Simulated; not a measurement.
# Si4Nb4Rh4, PBE: a self-consistent calculation at fixed positions

Program: an electronic-structure code (development build), plane waves with its own PAW datasets. The cell is a known structure type with other elements put in, then strained and with its atoms displaced. It was generated, and needn't be a real material.

## Input

Lengths are in Å, energies in eV and positions fractional. Keys for the starting density, mixing and convergence are left out.

```yaml
crystal:
  lattice:
    - [6.455852, -0.007413, 0.012698]
    - [-0.004363, 3.80701, 0.005222]
    - [0.014557, 0.01017, 7.401327]
  atoms:
    - { symbol: Si, position: [0.767309, 0.263355, 0.642699] }
    - { symbol: Si, position: [0.718101, 0.754414, 0.13925] }
    - { symbol: Si, position: [0.291562, 0.234253, 0.869944] }
    - { symbol: Si, position: [0.216092, 0.761907, 0.357093] }
    - { symbol: Nb, position: [0.033686, 0.260334, 0.166532] }
    - { symbol: Nb, position: [0.482749, 0.750713, 0.6774] }
    - { symbol: Nb, position: [0.514886, 0.268114, 0.338756] }
    - { symbol: Nb, position: [0.965242, 0.739173, 0.829137] }
    - { symbol: Rh, position: [0.149272, 0.251765, 0.566098] }
    - { symbol: Rh, position: [0.353547, 0.73225, 0.057671] }
    - { symbol: Rh, position: [0.666134, 0.224045, 0.945094] }
    - { symbol: Rh, position: [0.832321, 0.78559, 0.435285] }
kpoints:
  mp_grid: { grid: [3, 5, 3], shift: [0.0, 0.0, 0.5] }
magnetization:
  spin_polarized: false
scf:
  occupations: { method: fermi_dirac }
  lower_state_search: "off"
hamiltonian:
  pseudopotentials: { kind: paw }
  xc: pbe
basis:
  ecutwfc: 420
```

## Result

- Free energy: -46373.6565 eV per cell, -3864.4714 eV per atom (its zero depends on the PAW datasets)
- Energy extrapolated to zero smearing: -46373.5582 eV per cell
- Valence electrons: 136
- k-points at the start of the run: 23
- Spin: not polarised

Electrons near each atom are the smooth valence density's integral over a sphere (radii in Å: Si 1.40, Nb 1.40, Rh 1.40). The spheres may overlap, only waves up to 11 Å⁻¹ are summed, and the values aren't ionic charges.

| Atom | Electrons |
|---|---|
| Si 1 | 4.03 |
| Si 2 | 4.06 |
| Si 3 | 3.97 |
| Si 4 | 3.90 |
| Nb 5 | 11.29 |
| Nb 6 | 11.31 |
| Nb 7 | 11.28 |
| Nb 8 | 11.26 |
| Rh 9 | 16.48 |
| Rh 10 | 16.65 |
| Rh 11 | 16.69 |
| Rh 12 | 16.57 |

Long-wave Fourier components of the smooth valence density, as the integral over the cell of the density times exp(-iG·r), in electrons:

| h k l | d, Å | Re | Im |
|---|---|---|---|
| 0 0 1 | 7.401 | 1.00 | 0.47 |
| 1 0 0 | 6.456 | -1.16 | 2.02 |
| 1 0 1 | 4.875 | -11.7 | 0.56 |
| 1 0 -1 | 4.856 | -10.1 | -0.60 |
| 0 1 0 | 3.807 | 1.47 | -0.17 |
| 0 0 2 | 3.701 | 17.4 | 0.19 |
| 0 1 1 | 3.389 | -6.37 | 1.32 |
| 0 1 -1 | 3.382 | 3.13 | -0.01 |
| 1 -1 0 | 3.283 | 2.61 | 6.89 |
| 1 1 0 | 3.276 | -0.94 | 2.23 |
| 2 0 0 | 3.228 | 4.76 | 0.18 |
| 1 0 2 | 3.216 | -25.9 | 0.44 |
| 1 0 -2 | 3.205 | 23.9 | 2.23 |
| 1 -1 -1 | 3.001 | -30.2 | 3.29 |

This state isn't known to be the ground state.
